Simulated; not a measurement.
# YH4, r2SCAN: a self-consistent calculation at fixed positions

Program: an electronic-structure code (development build), plane waves with its own PAW datasets. The cell is a crystal's, with a point defect. It was generated, and needn't be a real material.

## Input

Lengths are in Å, energies in eV and positions fractional. Keys for the starting density, mixing and convergence are left out.

```yaml
crystal:
  lattice:
    - [-2.54672, -0.073056, 2.585697]
    - [2.58556, -0.015314, 2.624537]
    - [0.057742, 5.046172, -0.08837]
  atoms:
    - { symbol: "Y", position: [0.519842, 0.485696, 0.501334] }
    - { symbol: H, position: [0.005813, 0.512263, 0.260353] }
    - { symbol: H, position: [0.501878, 0.001347, 0.7432] }
    - { symbol: H, position: [0.9667, 0.512291, 0.743335] }
    - { symbol: H, position: [0.507497, 0.999365, 0.248328] }
kpoints:
  mp_grid: { grid: [5, 5, 4], shift: [0.5, 0.5, 0.5] }
magnetization:
  spin_polarized: false
scf:
  occupations: { method: fermi_dirac }
  lower_state_search: "off"
hamiltonian:
  pseudopotentials: { kind: paw }
  xc: r2scan
basis:
  ecutwfc: 500
```

## Result

- Free energy: -3922.5447 eV per cell, -784.5089 eV per atom (its zero depends on the PAW datasets)
- Energy extrapolated to zero smearing: -3922.5276 eV per cell
- Valence electrons: 15
- k-points at the start of the run: 50
- Spin: not polarised

Electrons near each atom are the smooth valence density's integral over a sphere (radii in Å: Y 1.40, H 0.66). The spheres may overlap, only waves up to 11 Å⁻¹ are summed, and the values aren't ionic charges.

| Atom | Electrons |
|---|---|
| Y 1 | 8.83 |
| H 2 | 0.62 |
| H 3 | 0.61 |
| H 4 | 0.63 |
| H 5 | 0.60 |

Long-wave Fourier components of the smooth valence density, as the integral over the cell of the density times exp(-iG·r), in electrons:

| h k l | d, Å | Re | Im |
|---|---|---|---|
| 0 0 1 | 5.043 | -8.07 | 0.07 |
| 0 1 0 | 3.684 | -6.25 | -0.43 |
| 1 0 0 | 3.627 | -6.14 | 0.97 |
| 1 0 -1 | 3.002 | 5.42 | -0.60 |
| 0 1 -1 | 2.986 | 5.32 | 0.49 |
| 0 1 1 | 2.963 | 5.30 | 0.40 |
| 1 0 1 | 2.889 | 4.85 | -0.68 |
| 1 1 0 | 2.604 | 1.71 | -0.12 |
| 1 -1 0 | 2.565 | 1.60 | -1.09 |
| 0 0 2 | 2.522 | 1.80 | -0.10 |
| 1 1 -1 | 2.347 | -3.75 | 0.10 |
| 1 -1 -1 | 2.308 | -3.60 | 0.78 |
| 1 1 1 | 2.281 | -3.25 | 0.13 |
| 1 -1 1 | 2.265 | -3.12 | 0.82 |

This state isn't known to be the ground state.
